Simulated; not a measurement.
# Si2HoCr2, PBE +U: a self-consistent calculation at fixed positions

Program: an electronic-structure code (development build), plane waves with its own PAW datasets. The cell matches entry 1521632 of the Crystallography Open Database, at 1.011 times its volume per atom.

## Input

Lengths are in Å, energies in eV and positions fractional. Keys for the starting density, mixing and convergence are left out.

```yaml
crystal:
  lattice:
    - [-1.95354568, 1.95354568, 5.32181198]
    - [1.95354568, -1.95354568, 5.32181198]
    - [1.95354568, 1.95354568, -5.32181198]
  atoms:
    - { symbol: Si, position: [0.3861, 0.3861, 0.0] }
    - { symbol: Si, position: [0.6139, 0.6139, 0.0] }
    - { symbol: Ho, position: [0.0, 0.0, 0.0] }
    - { symbol: Cr, position: [0.75, 0.25, 0.5] }
    - { symbol: Cr, position: [0.25, 0.75, 0.5] }
kpoints:
  mp_grid: { grid: [5, 5, 6], shift: [0.5, 0.5, 0.0] }
magnetization:
  spin_polarized: true
scf:
  occupations: { method: fermi_dirac, width: 0.0936 }
hamiltonian:
  pseudopotentials: { kind: paw }
  xc: pbe
  hubbard:
    projectors: all-electron-ortho-atomic
    sites: [{ species: Ho, l: f, u_eff: 2.73 }]
basis:
  ecutwfc: 420
```

## Result

- Free energy: -19348.2775 eV per cell, -3869.6555 eV per atom (its zero depends on the PAW datasets)
- Energy extrapolated to zero smearing: -19348.2393 eV per cell
- Valence electrons: 57
- k-points at the start of the run: 76 (the crystal's symmetry wasn't imposed)
- Spin: collinear
- Total spin moment of the cell: about 4.0 μB

Electrons near each atom are the smooth valence density's integral over a sphere (radii in Å: Si 1.40, Ho 1.40, Cr 1.40). The spheres may overlap, only waves up to 11 Å⁻¹ are summed, and the values aren't ionic charges. The spin moments are the program's own, from other spheres that don't overlap.

| Atom | Electrons | Spin moment, μB |
|---|---|---|
| Si 1 | 3.77 | -0.01 |
| Si 2 | 3.77 | -0.01 |
| Ho 3 | 18.83 | 3.96 |
| Cr 4 | 13.56 | 1.92 |
| Cr 5 | 13.56 | -1.93 |

Eigenvalues of the Hubbard occupation matrices (spin up; spin down):

- Ho 3 4f: 1.00 1.00 1.00 1.00 1.00 1.00 1.00; 0.02 0.03 0.03 0.03 1.00 1.00 1.00

Long-wave Fourier components of the smooth valence density, as its integral over the cell times exp(-iG·r), in electrons:

| h k l | d, Å | Re | Im |
|---|---|---|---|
| 1 1 -1 | 5.322 | -5.86 | 0.00 |
| 0 1 0 | 3.668 | 12.6 | 0.00 |
| 0 1 -1 | 3.668 | 12.6 | 0.00 |
| 1 0 0 | 3.668 | 12.6 | 0.00 |
| 1 0 -1 | 3.668 | 12.6 | 0.00 |
| 0 0 1 | 2.763 | -3.39 | 0.00 |
| 1 -1 0 | 2.763 | -3.39 | 0.00 |
| 2 2 -2 | 2.661 | 27.9 | 0.00 |
| 1 2 -2 | 2.627 | 12.9 | 0.00 |
| 1 2 -1 | 2.627 | 12.9 | -0.01 |
| 2 1 -2 | 2.627 | 12.9 | -0.01 |
| 2 1 -1 | 2.627 | 12.9 | 0.00 |
| 2 0 -1 | 2.452 | 27.5 | 0.00 |
| 0 2 -1 | 2.452 | 27.5 | 0.00 |

This state isn't known to be the ground state. An open f shell has many self-consistent states, and a run often ends in a higher one.
